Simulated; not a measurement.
# Pt4Hg2Se6, PBE: a self-consistent calculation at fixed positions

Program: an electronic-structure code (development build), plane waves with its own PAW datasets. The cell is a slab in vacuum. It was generated, and needn't be a real material.

## Input

Lengths are in Å, energies in eV and positions fractional. Keys for the starting density, mixing and convergence are left out.

```yaml
crystal:
  lattice:
    - [5.234297, 0.0, 0.0]
    - [-0.012221, -7.66411, 0.0]
    - [0.0, 0.0, 23.37528412]
  atoms:
    - { symbol: Pt, position: [0.946198, 0.990179, 0.63312072] }
    - { symbol: Pt, position: [0.972657, 0.989987, 0.47187294] }
    - { symbol: Pt, position: [0.930013, 0.50077, 0.63044955] }
    - { symbol: Pt, position: [0.965439, 0.49906, 0.47453821] }
    - { symbol: Hg, position: [0.334134, 0.677067, 0.42025629] }
    - { symbol: Hg, position: [0.61554, 0.328163, 0.52086934] }
    - { symbol: Se, position: [0.213477, 0.171924, 0.57308385] }
    - { symbol: Se, position: [0.214292, 0.635859, 0.57079206] }
    - { symbol: Se, position: [0.234372, 0.176991, 0.42760922] }
    - { symbol: Se, position: [0.737237, 0.822515, 0.36687928] }
    - { symbol: Se, position: [0.721358, 0.820493, 0.51346844] }
    - { symbol: Se, position: [0.74028, 0.357092, 0.36930983] }
kpoints:
  mp_grid: { grid: [4, 3, 1], shift: [0.5, 0.0, 0.0] }
magnetization:
  spin_polarized: false
scf:
  occupations: { method: fermi_dirac }
hamiltonian:
  pseudopotentials: { kind: paw }
  xc: pbe
basis:
  ecutwfc: 420
```

## Result

- Free energy: -110523.5712 eV per cell, -9210.2976 eV per atom (its zero depends on the PAW datasets)
- Energy extrapolated to zero smearing: -110523.3508 eV per cell
- Valence electrons: 208
- k-points at the start of the run: 6
- Spin: not polarised

Electrons near each atom are the smooth valence density's integral over a sphere (radii in Å: Pt 1.40, Hg 1.40, Se 1.40). The spheres may overlap, only waves up to 11 Å⁻¹ are summed, and the values aren't ionic charges.

| Atom | Electrons |
|---|---|
| Pt 1 | 16.64 |
| Pt 2 | 17.30 |
| Pt 3 | 16.75 |
| Pt 4 | 16.77 |
| Hg 5 | 18.48 |
| Hg 6 | 18.57 |
| Se 7 | 14.79 |
| Se 8 | 14.89 |
| Se 9 | 14.97 |
| Se 10 | 14.63 |
| Se 11 | 15.28 |
| Se 12 | 14.56 |

Long-wave Fourier components of the smooth valence density, as the integral over the cell of the density times exp(-iG·r), in electrons:

| h k l | d, Å | Re | Im |
|---|---|---|---|
| 0 0 1 | 23.375 | -176 | -1.84 |
| 0 0 2 | 11.688 | 100 | 4.33 |
| 0 0 3 | 7.792 | -21.2 | -6.97 |
| 0 1 0 | 7.664 | -9.43 | 2.20 |
| 0 1 1 | 7.283 | 12.9 | 0.34 |
| 0 1 -1 | 7.283 | 3.49 | -1.97 |
| 0 1 2 | 6.409 | -12.6 | -2.91 |
| 0 1 -2 | 6.409 | 2.66 | -1.70 |
| 0 0 4 | 5.844 | -23.4 | 8.25 |
| 0 1 3 | 5.464 | 8.75 | 2.83 |
| 0 1 -3 | 5.464 | -7.01 | 6.79 |
| 1 0 0 | 5.234 | 39.6 | 14.3 |
| 1 0 1 | 5.108 | -21.7 | 13.8 |
| 1 0 -1 | 5.108 | -40.0 | -28.5 |

This state isn't known to be the ground state.
